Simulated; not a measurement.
# Pd2InDy, PBE: a self-consistent calculation at fixed positions

Program: an electronic-structure code (development build), plane waves with its own PAW datasets. The cell matches entry 1524285 of the Crystallography Open Database, at 0.995 times its volume per atom.

## Input

Lengths are in Å, energies in eV and positions fractional. Keys for the starting density, mixing and convergence are left out.

```yaml
crystal:
  lattice:
    - [0.0, 3.354186, 3.354186]
    - [3.354186, 0.0, 3.354186]
    - [3.354186, 3.354186, 0.0]
  atoms:
    - { symbol: Pd, position: [0.25, 0.25, 0.25] }
    - { symbol: Pd, position: [0.75, 0.75, 0.75] }
    - { symbol: In, position: [0.0, 0.0, 0.0] }
    - { symbol: Dy, position: [0.5, 0.5, 0.5] }
kpoints:
  mp_grid: { grid: [5, 5, 5], shift: [0.0, 0.0, 0.0] }
magnetization:
  spin_polarized: false
scf:
  occupations: { method: fermi_dirac, width: 0.0925 }
  lower_state_search: "off"
hamiltonian:
  pseudopotentials: { kind: paw }
  xc: pbe
basis:
  ecutwfc: 420
```

## Result

- Free energy: -30148.1495 eV per cell, -7537.0374 eV per atom (its zero depends on the PAW datasets)
- Energy extrapolated to zero smearing: -30147.7795 eV per cell
- Valence electrons: 69
- k-points at the start of the run: 10
- Spin: not polarised

Electrons near each atom are the smooth valence density's integral over a sphere (radii in Å: Pd 1.40, In 1.40, Dy 1.40). The spheres may overlap, only waves up to 11 Å⁻¹ are summed, and the values aren't ionic charges.

| Atom | Electrons |
|---|---|
| Pd 1 | 17.33 |
| Pd 2 | 17.33 |
| In 3 | 11.56 |
| Dy 4 | 18.03 |

Long-wave Fourier components of the smooth valence density, as the integral over the cell of the density times exp(-iG·r), in electrons:

| h k l | d, Å | Re | Im |
|---|---|---|---|
| 0 1 0 | 3.873 | -5.65 | 0.00 |
| 1 0 0 | 3.873 | -5.65 | 0.00 |
| 0 0 1 | 3.873 | -5.65 | 0.00 |
| 1 1 1 | 3.873 | -5.65 | 0.00 |
| 1 1 0 | 3.354 | -3.40 | 0.00 |
| 0 1 1 | 3.354 | -3.40 | 0.00 |
| 1 0 1 | 3.354 | -3.40 | 0.00 |
| 1 -1 0 | 2.372 | 34.9 | 0.00 |
| 0 1 -1 | 2.372 | 34.9 | 0.00 |
| 1 0 -1 | 2.372 | 34.9 | 0.00 |
| 1 2 1 | 2.372 | 34.9 | 0.00 |
| 2 1 1 | 2.372 | 34.9 | 0.00 |
| 1 1 2 | 2.372 | 34.9 | 0.00 |
| 0 2 1 | 2.023 | -3.97 | 0.00 |

This state isn't known to be the ground state. Spin polarisation was switched off, and a magnetic state may lie much lower.
